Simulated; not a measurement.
# Sc2F6, r2SCAN: a self-consistent calculation at fixed positions

Program: an electronic-structure code (development build), plane waves with its own PAW datasets. The cell is strained, with displaced atoms. It was generated, and needn't be a real material.

## Input

Lengths are in Å, energies in eV and positions fractional. Keys for the starting density, mixing and convergence are left out.

```yaml
crystal:
  lattice:
    - [2.629878, 4.566516, -0.031374]
    - [-2.613627, 4.557133, -0.013272]
    - [-0.021409, -3.063989, 4.621437]
  atoms:
    - { symbol: Sc, position: [0.994915, 0.001612, 0.99684] }
    - { symbol: Sc, position: [0.499483, 0.489716, 0.490585] }
    - { symbol: F, position: [0.841286, 0.255585, 0.749356] }
    - { symbol: F, position: [0.643202, 0.851416, 0.751578] }
    - { symbol: F, position: [0.254215, 0.64775, 0.758983] }
    - { symbol: F, position: [0.150844, 0.74342, 0.253916] }
    - { symbol: F, position: [0.352471, 0.150843, 0.25345] }
    - { symbol: F, position: [0.750585, 0.352458, 0.255632] }
kpoints:
  mp_grid: { grid: [4, 4, 4], shift: [0.0, 0.5, 0.0] }
magnetization:
  spin_polarized: false
scf:
  occupations: { method: fermi_dirac }
  lower_state_search: "off"
hamiltonian:
  pseudopotentials: { kind: paw }
  xc: r2scan
basis:
  ecutwfc: 500
```

## Result

- Free energy: -9156.1347 eV per cell, -1144.5168 eV per atom (its zero depends on the PAW datasets)
- Energy extrapolated to zero smearing: -9156.1347 eV per cell
- Valence electrons: 64
- k-points at the start of the run: 32
- Spin: not polarised

Electrons near each atom are the smooth valence density's integral over a sphere (radii in Å: Sc 1.40, F 0.96). The spheres may overlap, only waves up to 11 Å⁻¹ are summed, and the values aren't ionic charges.

| Atom | Electrons |
|---|---|
| Sc 1 | 10.24 |
| Sc 2 | 10.51 |
| F 3 | 6.81 |
| F 4 | 6.80 |
| F 5 | 6.79 |
| F 6 | 6.80 |
| F 7 | 6.81 |
| F 8 | 6.80 |

Long-wave Fourier components of the smooth valence density, as its integral over the cell times exp(-iG·r), in electrons:

| h k l | d, Å | Re | Im |
|---|---|---|---|
| 0 0 1 | 4.606 | -0.13 | -0.30 |
| 1 1 -1 | 4.344 | -0.37 | -0.11 |
| 0 1 0 | 4.314 | -0.62 | -0.60 |
| 1 0 0 | 4.310 | -0.78 | 0.29 |
| 1 0 -1 | 3.821 | 22.1 | -0.06 |
| 0 1 -1 | 3.792 | 21.8 | 0.18 |
| 1 1 0 | 3.790 | 22.0 | 0.70 |
| 1 1 -2 | 2.767 | 5.50 | -1.05 |
| 0 1 1 | 2.751 | 5.02 | 1.31 |
| 1 0 1 | 2.738 | 4.95 | -0.08 |
| 2 1 -1 | 2.635 | -1.81 | 0.05 |
| 1 2 -1 | 2.627 | -2.24 | 0.00 |
| 1 -1 0 | 2.622 | -2.77 | -0.12 |
| 1 0 -2 | 2.374 | 0.06 | 0.54 |

This state isn't known to be the ground state.
